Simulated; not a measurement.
# Sr2InTaO6F, a composed functional: a self-consistent calculation at fixed positions

Program: an electronic-structure code (development build), plane waves with its own PAW datasets. The cell is a crystal's, with a point defect. It was generated, and needn't be a real material.

## Input

Lengths are in Å, energies in eV and positions fractional. Keys for the starting density, mixing and convergence are left out.

```yaml
crystal:
  lattice:
    - [0.004264, 4.13013, 4.1359]
    - [4.133949, -0.002406, 4.14257]
    - [4.133081, 4.135932, -0.001538]
  atoms:
    - { symbol: Sr, position: [0.254792, 0.234703, 0.255918] }
    - { symbol: Sr, position: [0.761183, 0.744334, 0.749085] }
    - { symbol: In, position: [0.991341, 0.004586, 0.002361] }
    - { symbol: Ta, position: [0.498508, 0.502164, 0.499514] }
    - { symbol: O, position: [0.7469, 0.256912, 0.255141] }
    - { symbol: O, position: [0.25612, 0.746815, 0.257216] }
    - { symbol: O, position: [0.254746, 0.751346, 0.736904] }
    - { symbol: O, position: [0.748444, 0.255342, 0.736373] }
    - { symbol: O, position: [0.258066, 0.26091, 0.748414] }
    - { symbol: O, position: [0.748103, 0.746742, 0.25585] }
    - { symbol: F, position: [0.642706, 0.898829, 0.373679] }
kpoints:
  mp_grid: { grid: [4, 4, 4], shift: [0.5, 0.5, 0.0] }
magnetization:
  spin_polarized: false
scf:
  occupations: { method: gaussian, width: 0.0286 }
  lower_state_search: "off"
hamiltonian:
  pseudopotentials: { kind: paw }
  xc: { exchange: { slater: 0.87, pbe: 0.13 }, correlation: lyp }
basis:
  ecutwfc: 420
```

## Result

- Free energy: -25984.4292 eV per cell, -2362.2208 eV per atom (its zero depends on the PAW datasets)
- Energy extrapolated to zero smearing: -25984.4290 eV per cell
- Valence electrons: 89
- k-points at the start of the run: 32
- Spin: not polarised

Electrons near each atom are the smooth valence density's integral over a sphere (radii in Å: Sr 1.40, In 1.40, Ta 1.40, O 0.95, F 0.96). The spheres may overlap, only waves up to 11 Å⁻¹ are summed, and the values aren't ionic charges.

| Atom | Electrons |
|---|---|
| Sr 1 | 8.03 |
| Sr 2 | 8.05 |
| In 3 | 11.99 |
| Ta 4 | 11.94 |
| O 5 | 5.69 |
| O 6 | 5.66 |
| O 7 | 5.67 |
| O 8 | 5.67 |
| O 9 | 5.66 |
| O 10 | 6.67 |
| F 11 | 7.55 |

Long-wave Fourier components of the smooth valence density, as its integral over the cell times exp(-iG·r), in electrons:

| h k l | d, Å | Re | Im |
|---|---|---|---|
| 0 1 0 | 4.779 | 4.98 | 3.31 |
| 0 0 1 | 4.777 | -5.62 | -4.35 |
| 1 1 1 | 4.775 | 3.66 | 3.04 |
| 1 0 0 | 4.769 | -3.86 | 5.03 |
| 1 1 0 | 4.140 | 10.5 | 1.43 |
| 1 0 1 | 4.134 | 21.7 | 0.51 |
| 0 1 1 | 4.131 | 14.8 | -7.18 |
| 0 1 -1 | 2.928 | 8.84 | 1.23 |
| 1 2 1 | 2.926 | 15.9 | 5.97 |
| 1 1 2 | 2.924 | 12.3 | -6.04 |
| 1 0 -1 | 2.923 | 13.3 | -4.80 |
| 2 1 1 | 2.922 | 9.13 | 2.63 |
| 1 -1 0 | 2.921 | 13.2 | 4.74 |
| 1 2 0 | 2.498 | -3.08 | -1.52 |

This state isn't known to be the ground state.
